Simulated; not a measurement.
# Ag7La7, r2SCAN: a self-consistent calculation at fixed positions

Program: an electronic-structure code (development build), plane waves with its own PAW datasets. The cell is a slab in vacuum. It was generated, and needn't be a real material.

## Input

Lengths are in Å, energies in eV and positions fractional. Keys for the starting density, mixing and convergence are left out.

```yaml
crystal:
  lattice:
    - [3.793745, 0.0, 0.0]
    - [0.069344, -3.794817, 0.0]
    - [0.0, 0.0, 33.465394]
  atoms:
    - { symbol: Ag, position: [0.001842, 0.020678, 0.030948] }
    - { symbol: Ag, position: [0.963071, 0.001002, 0.151651] }
    - { symbol: Ag, position: [0.005262, 0.058691, 0.255314] }
    - { symbol: Ag, position: [0.929991, 0.059355, 0.371314] }
    - { symbol: Ag, position: [0.939535, 0.038833, 0.474437] }
    - { symbol: Ag, position: [0.9066, 0.995158, 0.591004] }
    - { symbol: Ag, position: [0.917553, 0.072055, 0.701668] }
    - { symbol: La, position: [0.559359, 0.515312, 0.089048] }
    - { symbol: La, position: [0.465536, 0.477524, 0.201901] }
    - { symbol: La, position: [0.475114, 0.520759, 0.318499] }
    - { symbol: La, position: [0.548332, 0.511446, 0.419227] }
    - { symbol: La, position: [0.445888, 0.527946, 0.540639] }
    - { symbol: La, position: [0.422906, 0.544861, 0.644264] }
    - { symbol: La, position: [0.42382, 0.4457, 0.760688] }
kpoints:
  mp_grid: { grid: [5, 5, 1], shift: [0.5, 0.5, 0.0] }
magnetization:
  spin_polarized: false
scf:
  occupations: { method: fermi_dirac }
  lower_state_search: "off"
hamiltonian:
  pseudopotentials: { kind: paw }
  xc: r2scan
basis:
  ecutwfc: 500
```

## Result

- Free energy: -97081.1002 eV per cell, -6934.3643 eV per atom (its zero depends on the PAW datasets)
- Energy extrapolated to zero smearing: -97080.8544 eV per cell
- Valence electrons: 210
- k-points at the start of the run: 13
- Spin: not polarised

Electrons near each atom are the smooth valence density's integral over a sphere (radii in Å: Ag 1.40, La 1.40). The spheres may overlap, only waves up to 11 Å⁻¹ are summed, and the values aren't ionic charges.

| Atom | Electrons |
|---|---|
| Ag 1 | 17.97 |
| Ag 2 | 18.15 |
| Ag 3 | 18.12 |
| Ag 4 | 18.27 |
| Ag 5 | 18.09 |
| Ag 6 | 18.22 |
| Ag 7 | 18.12 |
| La 8 | 8.15 |
| La 9 | 8.22 |
| La 10 | 8.21 |
| La 11 | 8.29 |
| La 12 | 8.20 |
| La 13 | 8.20 |
| La 14 | 8.16 |

Long-wave Fourier components of the smooth valence density, as its integral over the cell times exp(-iG·r), in electrons:

| h k l | d, Å | Re | Im |
|---|---|---|---|
| 0 0 1 | 33.465 | -42.6 | -35.6 |
| 0 0 2 | 16.733 | -7.41 | -39.2 |
| 0 0 3 | 11.155 | 14.5 | -20.5 |
| 0 0 4 | 8.366 | 5.06 | 3.07 |
| 0 0 5 | 6.693 | 8.07 | -2.81 |
| 0 0 6 | 5.578 | -4.52 | -17.4 |
| 0 0 7 | 4.781 | 13.8 | -16.9 |
| 0 0 8 | 4.183 | 14.5 | 1.79 |
| 0 1 0 | 3.795 | 60.5 | -20.5 |
| 1 0 0 | 3.793 | 58.9 | 24.5 |
| 0 1 1 | 3.771 | -11.9 | -10.2 |
| 0 1 -1 | 3.771 | -4.74 | 19.3 |
| 1 0 1 | 3.769 | -4.56 | -29.9 |
| 1 0 -1 | 3.769 | -6.96 | 3.19 |

This state isn't known to be the ground state.
